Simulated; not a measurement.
# YbBi2Mg2, PBE with spin-orbit coupling: a self-consistent calculation at fixed positions

Program: an electronic-structure code (development build), plane waves with its own PAW datasets. The cell matches entry 4326720 of the Crystallography Open Database, at 0.979 times its volume per atom.

## Input

Lengths are in Å, energies in eV and positions fractional. Keys for the starting density, mixing and convergence are left out.

```yaml
crystal:
  lattice:
    - [2.345967, 4.063332, 0.0]
    - [-2.345967, 4.063332, 0.0]
    - [0.0, 0.0, 7.590513]
  atoms:
    - { symbol: Yb, position: [0.0, 0.0, 0.0] }
    - { symbol: Bi, position: [0.6667, 0.6666, 0.24119] }
    - { symbol: Bi, position: [0.3333, 0.3334, 0.75881] }
    - { symbol: Mg, position: [0.6667, 0.6666, 0.6308] }
    - { symbol: Mg, position: [0.3333, 0.3334, 0.3692] }
kpoints:
  mp_grid: { grid: [5, 5, 3], shift: [0.0, 0.0, 0.0] }
magnetization:
  noncollinear: true
  spin_orbit: true
scf:
  occupations: { method: gaussian, width: 0.131 }
hamiltonian:
  pseudopotentials: { kind: paw_fr }
  xc: pbe
basis:
  ecutwfc: 420
```

## Result

- Free energy: -42537.7057 eV per cell, -8507.5411 eV per atom (its zero depends on the PAW datasets)
- Energy extrapolated to zero smearing: -42537.6892 eV per cell
- Valence electrons: 74
- k-points at the start of the run: 24
- Spin: spinor wavefunctions, with every site's spin moment under 0.01 μB

Electrons near each atom are the smooth valence density's integral over a sphere (radii in Å: Yb 1.40, Bi 1.40, Mg 1.40). The spheres may overlap, only waves up to 11 Å⁻¹ are summed, and the values aren't ionic charges.

| Atom | Electrons |
|---|---|
| Yb 1 | 21.98 |
| Bi 2 | 13.11 |
| Bi 3 | 13.11 |
| Mg 4 | 8.90 |
| Mg 5 | 8.90 |

Long-wave Fourier components of the smooth valence density, as its integral over the cell times exp(-iG·r), in electrons:

| h k l | d, Å | Re | Im |
|---|---|---|---|
| 0 0 1 | 7.590 | 11.1 | 0.00 |
| 0 1 0 | 4.063 | 0.62 | 0.00 |
| 1 1 0 | 4.063 | 0.64 | 0.00 |
| 1 0 0 | 4.063 | 0.64 | 0.00 |
| 0 0 2 | 3.795 | -2.36 | 0.00 |
| 0 1 1 | 3.582 | 29.4 | 0.00 |
| 0 1 -1 | 3.582 | 15.9 | 0.00 |
| 1 1 1 | 3.582 | 15.9 | 0.00 |
| 1 1 -1 | 3.582 | 29.4 | 0.00 |
| 1 0 1 | 3.582 | 29.4 | 0.00 |
| 1 0 -1 | 3.582 | 15.9 | 0.00 |
| 0 1 2 | 2.774 | 36.5 | 0.00 |
| 0 1 -2 | 2.774 | 10.2 | 0.00 |
| 1 0 2 | 2.774 | 36.5 | 0.00 |

This state isn't known to be the ground state.
